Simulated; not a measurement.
# TeNi3O6, revPBE: a self-consistent calculation at fixed positions

Program: an electronic-structure code (development build), plane waves with its own PAW datasets. The cell is a slab in vacuum. It was generated, and needn't be a real material.

## Input

Lengths are in Å, energies in eV and positions fractional. Keys for the starting density, mixing and convergence are left out.

```yaml
crystal:
  lattice:
    - [5.641623, 0.0, 0.0]
    - [2.400332, -4.55926, 0.0]
    - [0.0, 0.0, 20.64807195]
  atoms:
    - { symbol: Te, position: [0.370057, 0.865918, 0.44157135] }
    - { symbol: Ni, position: [0.760323, 0.076181, 0.54131067] }
    - { symbol: Ni, position: [0.980616, 0.474278, 0.47105205] }
    - { symbol: O, position: [0.0806, 0.167689, 0.49773965] }
    - { symbol: O, position: [0.025015, 0.679995, 0.5533134] }
    - { symbol: O, position: [0.203353, 0.573517, 0.41166071] }
    - { symbol: Ni, position: [0.29498, 0.827405, 0.57562683] }
    - { symbol: O, position: [0.58578, 0.580162, 0.51570726] }
    - { symbol: O, position: [0.660103, 0.978839, 0.45314354] }
    - { symbol: O, position: [0.413755, 0.13162, 0.58833929] }
kpoints:
  mp_grid: { grid: [4, 4, 1], shift: [0.0, 0.5, 0.0] }
magnetization:
  spin_polarized: false
scf:
  occupations: { method: fermi_dirac }
  lower_state_search: "off"
hamiltonian:
  pseudopotentials: { kind: paw }
  xc: revpbe
efield:
  axis: 3
  dipole_correction: true
  amplitude: -0.177
basis:
  ecutwfc: 420
```

## Result

- Free energy: -27914.1091 eV per cell, -2791.4109 eV per atom (its zero depends on the PAW datasets)
- Energy extrapolated to zero smearing: -27913.9007 eV per cell
- Valence electrons: 106
- k-points at the start of the run: 8
- Spin: not polarised

Electrons near each atom are the smooth valence density's integral over a sphere (radii in Å: Te 1.40, Ni 1.38, O 0.95). The spheres may overlap, only waves up to 11 Å⁻¹ are summed, and the values aren't ionic charges.

| Atom | Electrons |
|---|---|
| Te 1 | 14.20 |
| Ni 2 | 17.44 |
| Ni 3 | 18.83 |
| O 4 | 5.96 |
| O 5 | 5.49 |
| O 6 | 5.46 |
| Ni 7 | 17.47 |
| O 8 | 5.58 |
| O 9 | 5.57 |
| O 10 | 5.40 |

Long-wave Fourier components of the smooth valence density, as its integral over the cell times exp(-iG·r), in electrons:

| h k l | d, Å | Re | Im |
|---|---|---|---|
| 0 0 1 | 20.648 | -98.8 | 4.63 |
| 0 0 2 | 10.324 | 79.0 | -7.97 |
| 0 0 3 | 6.883 | -51.7 | 9.11 |
| 0 0 4 | 5.162 | 23.3 | -7.74 |
| 1 0 0 | 4.992 | 3.16 | -10.8 |
| 1 0 1 | 4.852 | -4.24 | 5.11 |
| 1 0 -1 | 4.852 | -4.27 | 10.7 |
| 1 1 0 | 4.598 | -1.21 | -7.49 |
| 0 1 0 | 4.559 | 13.5 | 15.0 |
| 1 0 2 | 4.494 | 7.59 | 4.42 |
| 1 0 -2 | 4.494 | 6.71 | -4.93 |
| 1 1 1 | 4.488 | 0.05 | 14.2 |
| 1 1 -1 | 4.488 | 3.19 | 0.37 |
| 0 1 1 | 4.452 | -12.0 | -4.60 |

This state isn't known to be the ground state.
